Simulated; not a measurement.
# O4Au2In2Ga, a composed functional: a self-consistent calculation at fixed positions

Program: an electronic-structure code (development build), plane waves with its own PAW datasets. The cell is a crystal's, with a point defect. It was generated, and needn't be a real material.

## Input

Lengths are in Å, energies in eV and positions fractional. Keys for the starting density, mixing and convergence are left out.

```yaml
crystal:
  lattice:
    - [1.72427, 2.983075, -0.069205]
    - [-1.761069, 3.004321, -0.043786]
    - [-0.095463, -0.245004, 13.461264]
  atoms:
    - { symbol: O, position: [0.342703, 0.423901, 0.082499] }
    - { symbol: O, position: [0.675355, 0.680657, 0.578995] }
    - { symbol: O, position: [0.338572, 0.322055, 0.410889] }
    - { symbol: O, position: [0.628539, 0.726875, 0.916753] }
    - { symbol: Au, position: [0.311884, 0.334353, 0.256532] }
    - { symbol: Au, position: [0.747707, 0.688455, 0.738514] }
    - { symbol: In, position: [0.004426, 0.017825, 0.000168] }
    - { symbol: In, position: [0.988287, 0.056006, 0.513586] }
    - { symbol: Ga, position: [0.268353, 0.318411, 0.634588] }
kpoints:
  mp_grid: { grid: [6, 6, 2], shift: [0.0, 0.0, 0.5] }
magnetization:
  spin_polarized: false
scf:
  occupations: { method: fermi_dirac }
  lower_state_search: "off"
hamiltonian:
  pseudopotentials: { kind: paw }
  xc: { exchange: pbe, correlation: lyp }
basis:
  ecutwfc: 420
```

## Result

- Free energy: -43505.0539 eV per cell, -4833.8949 eV per atom (its zero depends on the PAW datasets)
- Energy extrapolated to zero smearing: -43505.0098 eV per cell
- Valence electrons: 101
- k-points at the start of the run: 36
- Spin: not polarised

Electrons near each atom are the smooth valence density's integral over a sphere (radii in Å: O 0.95, Au 1.40, In 1.40, Ga 1.40). The spheres may overlap, only waves up to 11 Å⁻¹ are summed, and the values aren't ionic charges.

| Atom | Electrons |
|---|---|
| O 1 | 5.56 |
| O 2 | 5.85 |
| O 3 | 5.56 |
| O 4 | 5.55 |
| Au 5 | 17.61 |
| Au 6 | 18.05 |
| In 7 | 11.39 |
| In 8 | 11.75 |
| Ga 9 | 13.23 |

Long-wave Fourier components of the smooth valence density, as its integral over the cell times exp(-iG·r), in electrons:

| h k l | d, Å | Re | Im |
|---|---|---|---|
| 0 0 1 | 13.453 | -10.3 | 10.2 |
| 0 0 2 | 6.727 | -1.60 | -14.3 |
| 0 0 3 | 4.484 | 14.5 | 8.75 |
| 0 0 4 | 3.363 | 22.1 | 0.53 |
| 0 1 0 | 3.028 | -8.07 | -8.60 |
| 1 0 0 | 2.995 | -0.54 | -8.10 |
| 1 1 0 | 2.992 | -18.3 | 7.46 |
| 0 1 -1 | 2.958 | 24.1 | 7.63 |
| 0 1 1 | 2.950 | -18.6 | 9.67 |
| 1 1 -1 | 2.944 | -8.90 | 8.94 |
| 1 0 -1 | 2.943 | 22.5 | 0.03 |
| 1 0 1 | 2.904 | -22.5 | 8.05 |
| 1 1 1 | 2.898 | 26.2 | -11.7 |
| 1 1 -2 | 2.772 | 24.1 | -12.3 |

This state isn't known to be the ground state.
